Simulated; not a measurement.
# HgCl2, PBE: a self-consistent calculation at fixed positions

Program: an electronic-structure code (development build), plane waves with its own PAW datasets. The cell is a known structure type with other elements put in, then strained and with its atoms displaced. It was generated, and needn't be a real material.

## Input

Lengths are in Å, energies in eV and positions fractional. Keys for the starting density, mixing and convergence are left out.

```yaml
crystal:
  lattice:
    - [4.000534, 0.011416, 0.016583]
    - [-1.99038, 3.44721, -0.016863]
    - [0.025401, -0.015159, 6.16865]
  atoms:
    - { symbol: Hg, position: [0.009419, 0.00896, 0.983005] }
    - { symbol: Cl, position: [0.340683, 0.656114, 0.283277] }
    - { symbol: Cl, position: [0.681622, 0.266015, 0.714552] }
kpoints:
  mp_grid: { grid: [5, 5, 3], shift: [0.0, 0.5, 0.0] }
magnetization:
  spin_polarized: false
scf:
  occupations: { method: fermi_dirac }
  lower_state_search: "off"
hamiltonian:
  pseudopotentials: { kind: paw }
  xc: pbe
basis:
  ecutwfc: 420
```

## Result

- Free energy: -15973.7153 eV per cell, -5324.5718 eV per atom (its zero depends on the PAW datasets)
- Energy extrapolated to zero smearing: -15973.7152 eV per cell
- Valence electrons: 34
- k-points at the start of the run: 38
- Spin: not polarised

Electrons near each atom are the smooth valence density's integral over a sphere (radii in Å: Hg 1.40, Cl 1.28). The spheres may overlap, only waves up to 11 Å⁻¹ are summed, and the values aren't ionic charges.

| Atom | Electrons |
|---|---|
| Hg 1 | 18.27 |
| Cl 2 | 6.05 |
| Cl 3 | 6.08 |

Long-wave Fourier components of the smooth valence density, as the integral over the cell of the density times exp(-iG·r), in electrons:

| h k l | d, Å | Re | Im |
|---|---|---|---|
| 0 0 1 | 6.168 | 14.8 | 1.81 |
| 1 0 0 | 3.470 | 9.83 | -0.54 |
| 1 -1 0 | 3.453 | 8.55 | 1.67 |
| 0 1 0 | 3.453 | 11.1 | -1.44 |
| 0 0 2 | 3.084 | 5.83 | 2.63 |
| 1 0 1 | 3.030 | 7.20 | 0.94 |
| 1 -1 1 | 3.025 | 18.3 | -0.56 |
| 0 1 -1 | 3.019 | 6.57 | -3.46 |
| 1 0 -1 | 3.018 | 19.0 | -2.59 |
| 0 1 1 | 3.007 | 19.1 | 2.34 |
| 1 -1 -1 | 3.001 | 8.47 | -0.05 |
| 1 -1 2 | 2.311 | 10.7 | 1.68 |
| 1 0 2 | 2.311 | 12.8 | 1.29 |
| 0 1 -2 | 2.306 | 12.0 | -1.90 |

This state isn't known to be the ground state.
